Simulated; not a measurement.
# Ge2Cd2BaCoEr3In, r2SCAN: a self-consistent calculation at fixed positions

Program: an electronic-structure code (development build), plane waves with its own PAW datasets. The cell is a stack of two films. It was generated, and needn't be a real material.

## Input

Lengths are in Å, energies in eV and positions fractional. Keys for the starting density, mixing and convergence are left out.

```yaml
crystal:
  lattice:
    - [4.85878, 0.075315, 0.017836]
    - [0.075315, 4.821565, 0.101693]
    - [0.043333, 0.247064, 11.277129]
  atoms:
    - { symbol: Ge, position: [0.09535, 0.878783, 0.172239] }
    - { symbol: Ge, position: [0.620435, 0.401907, 0.429101] }
    - { symbol: Cd, position: [0.626376, 0.893433, 0.293119] }
    - { symbol: Cd, position: [0.122306, 0.353601, 0.299511] }
    - { symbol: Ba, position: [0.630913, 0.374299, 0.058166] }
    - { symbol: Co, position: [0.087598, 0.833022, 0.856469] }
    - { symbol: Er, position: [0.091741, 0.336417, 0.851752] }
    - { symbol: Er, position: [0.101041, 0.851074, 0.637979] }
    - { symbol: Er, position: [0.583027, 0.837951, 0.844982] }
    - { symbol: In, position: [0.599888, 0.351569, 0.63509] }
kpoints:
  mp_grid: { grid: [4, 4, 2], shift: [0.0, 0.0, 0.0] }
magnetization:
  spin_polarized: false
scf:
  occupations: { method: fermi_dirac }
  lower_state_search: standard
hamiltonian:
  pseudopotentials: { kind: paw }
  xc: r2scan
basis:
  ecutwfc: 500
```

## Result

- Free energy: -78138.6911 eV per cell, -7813.8691 eV per atom (its zero depends on the PAW datasets)
- Energy extrapolated to zero smearing: -78138.1236 eV per cell
- Valence electrons: 174
- k-points at the start of the run: 20
- Spin: not polarised

Electrons near each atom are the smooth valence density's integral over a sphere (radii in Å: Ge 1.40, Cd 1.40, Ba 1.40, Co 1.39, Er 1.40, In 1.40). The spheres may overlap, only waves up to 11 Å⁻¹ are summed, and the values aren't ionic charges.

| Atom | Electrons |
|---|---|
| Ge 1 | 12.81 |
| Ge 2 | 13.00 |
| Cd 3 | 18.74 |
| Cd 4 | 18.70 |
| Ba 5 | 7.44 |
| Co 6 | 17.25 |
| Er 7 | 20.32 |
| Er 8 | 20.04 |
| Er 9 | 20.30 |
| In 10 | 11.65 |

Long-wave Fourier components of the smooth valence density, as its integral over the cell times exp(-iG·r), in electrons:

| h k l | d, Å | Re | Im |
|---|---|---|---|
| 0 0 1 | 11.269 | 4.48 | 14.9 |
| 0 0 2 | 5.635 | -44.1 | 35.6 |
| 1 0 0 | 4.857 | 16.0 | -7.16 |
| 0 1 0 | 4.816 | 9.87 | 13.4 |
| 0 1 1 | 4.499 | -5.38 | 15.7 |
| 1 0 1 | 4.471 | 22.0 | 1.70 |
| 1 0 -1 | 4.450 | 2.48 | -19.1 |
| 0 1 -1 | 4.362 | 24.9 | 5.95 |
| 0 0 3 | 3.756 | -10.7 | 34.3 |
| 0 1 2 | 3.741 | -12.9 | -22.1 |
| 1 0 2 | 3.691 | -19.0 | 7.32 |
| 1 0 -2 | 3.667 | -10.4 | 16.9 |
| 0 1 -2 | 3.586 | -23.6 | -5.72 |
| 1 1 0 | 3.474 | 2.93 | -0.95 |

This state isn't known to be the ground state.
